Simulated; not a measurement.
# Na2Sb2V2, PBE: a self-consistent calculation at fixed positions

Program: an electronic-structure code (development build), plane waves with its own PAW datasets. The cell is a known structure type with other elements put in, at an estimated volume. It was generated, and needn't be a real material.

## Input

Lengths are in Å, energies in eV and positions fractional. Keys for the starting density, mixing and convergence are left out.

```yaml
crystal:
  lattice:
    - [4.289267, 0.0, 0.0]
    - [0.0, 4.289267, 0.0]
    - [0.0, 0.0, 7.52498]
  atoms:
    - { symbol: Na, position: [0.0, 0.5, 0.656] }
    - { symbol: Na, position: [0.5, 0.0, 0.344] }
    - { symbol: Sb, position: [0.0, 0.5, 0.196] }
    - { symbol: Sb, position: [0.5, 0.0, 0.804] }
    - { symbol: V, position: [0.0, 0.0, 0.0] }
    - { symbol: V, position: [0.5, 0.5, 0.0] }
kpoints:
  mp_grid: { grid: [4, 4, 3], shift: [0.5, 0.5, 0.0] }
magnetization:
  spin_polarized: false
scf:
  occupations: { method: fermi_dirac, width: 0.1283 }
  lower_state_search: "off"
hamiltonian:
  pseudopotentials: { kind: paw }
  xc: pbe
basis:
  ecutwfc: 420
```

## Result

- Free energy: -21766.9450 eV per cell, -3627.8242 eV per atom (its zero depends on the PAW datasets)
- Energy extrapolated to zero smearing: -21766.7689 eV per cell
- Valence electrons: 74
- k-points at the start of the run: 6
- Spin: not polarised

Electrons near each atom are the smooth valence density's integral over a sphere (radii in Å: Na 1.40, Sb 1.40, V 1.40). The spheres may overlap, only waves up to 11 Å⁻¹ are summed, and the values aren't ionic charges.

| Atom | Electrons |
|---|---|
| Na 1 | 8.28 |
| Na 2 | 8.28 |
| Sb 3 | 13.42 |
| Sb 4 | 13.42 |
| V 5 | 12.24 |
| V 6 | 12.24 |

Long-wave Fourier components of the smooth valence density, as its integral over the cell times exp(-iG·r), in electrons:

| h k l | d, Å | Re | Im |
|---|---|---|---|
| 0 0 1 | 7.525 | 23.7 | 0.00 |
| 0 0 2 | 3.763 | -2.74 | 0.00 |
| 0 1 1 | 3.726 | 0.00 | 7.75 |
| 0 1 -1 | 3.726 | 0.00 | -7.75 |
| 1 0 1 | 3.726 | 0.00 | -7.75 |
| 1 0 -1 | 3.726 | 0.00 | 7.75 |
| 1 1 0 | 3.033 | -14.6 | 0.00 |
| 1 -1 0 | 3.033 | -14.6 | 0.00 |
| 0 1 2 | 2.829 | 0.00 | 22.5 |
| 0 1 -2 | 2.829 | 0.00 | -22.5 |
| 1 0 2 | 2.829 | 0.00 | -22.5 |
| 1 0 -2 | 2.829 | 0.00 | 22.5 |
| 1 1 1 | 2.813 | 17.5 | 0.00 |
| 1 1 -1 | 2.813 | 17.5 | 0.00 |

This state isn't known to be the ground state.
